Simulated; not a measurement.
# O3LaV, PBEsol with spin-orbit coupling: a self-consistent calculation at fixed positions

Program: an electronic-structure code (development build), plane waves with its own PAW datasets. The cell is strained, with displaced atoms. It was generated, and needn't be a real material.

## Input

Lengths are in Å, energies in eV and positions fractional. Keys for the starting density, mixing and convergence are left out.

```yaml
crystal:
  lattice:
    - [3.6912, 0.08454, 0.091377]
    - [0.08454, 3.951391, 0.118463]
    - [0.091377, 0.118463, 3.973114]
  atoms:
    - { symbol: O, position: [0.497577, 0.521108, 0.001855] }
    - { symbol: O, position: [0.999622, 0.531278, 0.50143] }
    - { symbol: O, position: [0.489987, 0.004791, 0.512216] }
    - { symbol: La, position: [0.009329, 0.013448, 0.001527] }
    - { symbol: V, position: [0.523314, 0.503181, 0.485245] }
kpoints:
  mp_grid: { grid: [5, 5, 5], shift: [0.0, 0.0, 0.0] }
magnetization:
  noncollinear: true
  spin_orbit: true
scf:
  occupations: { method: fermi_dirac, width: 0.0171 }
hamiltonian:
  pseudopotentials: { kind: paw_fr }
  xc: pbesol
basis:
  ecutwfc: 420
```

## Result

- Free energy: -10741.1494 eV per cell, -2148.2299 eV per atom (its zero depends on the PAW datasets)
- Energy extrapolated to zero smearing: -10741.1476 eV per cell
- Valence electrons: 42
- k-points at the start of the run: 63
- Spin: spinor wavefunctions, with every site's spin moment under 0.01 μB

Electrons near each atom are the smooth valence density's integral over a sphere (radii in Å: O 0.95, La 1.40, V 1.40). The spheres may overlap, only waves up to 11 Å⁻¹ are summed, and the values aren't ionic charges.

| Atom | Electrons |
|---|---|
| O 1 | 5.70 |
| O 2 | 5.78 |
| O 3 | 5.70 |
| La 4 | 8.19 |
| V 5 | 13.68 |

Long-wave Fourier components of the smooth valence density, as its integral over the cell times exp(-iG·r), in electrons:

| h k l | d, Å | Re | Im |
|---|---|---|---|
| 0 0 1 | 3.965 | -8.96 | -0.59 |
| 0 1 0 | 3.943 | -8.88 | 1.22 |
| 1 0 0 | 3.686 | -8.90 | 0.68 |
| 0 1 1 | 2.881 | 7.38 | 0.45 |
| 1 0 1 | 2.763 | 7.01 | -0.70 |
| 1 1 0 | 2.751 | 6.90 | -1.60 |
| 0 1 -1 | 2.718 | 6.75 | -1.59 |
| 1 0 -1 | 2.640 | 6.31 | -1.53 |
| 1 -1 0 | 2.638 | 6.55 | -1.47 |
| 1 1 1 | 2.344 | 6.52 | -1.24 |
| 1 -1 -1 | 2.202 | 5.90 | 3.30 |
| 1 -1 1 | 2.190 | 5.76 | 1.41 |
| 1 1 -1 | 2.185 | 5.92 | 0.76 |
| 0 0 2 | 1.982 | 15.8 | 0.44 |

A later search on this cell and these settings reached a state 3.3 meV per atom lower, so the state above isn't the ground state.
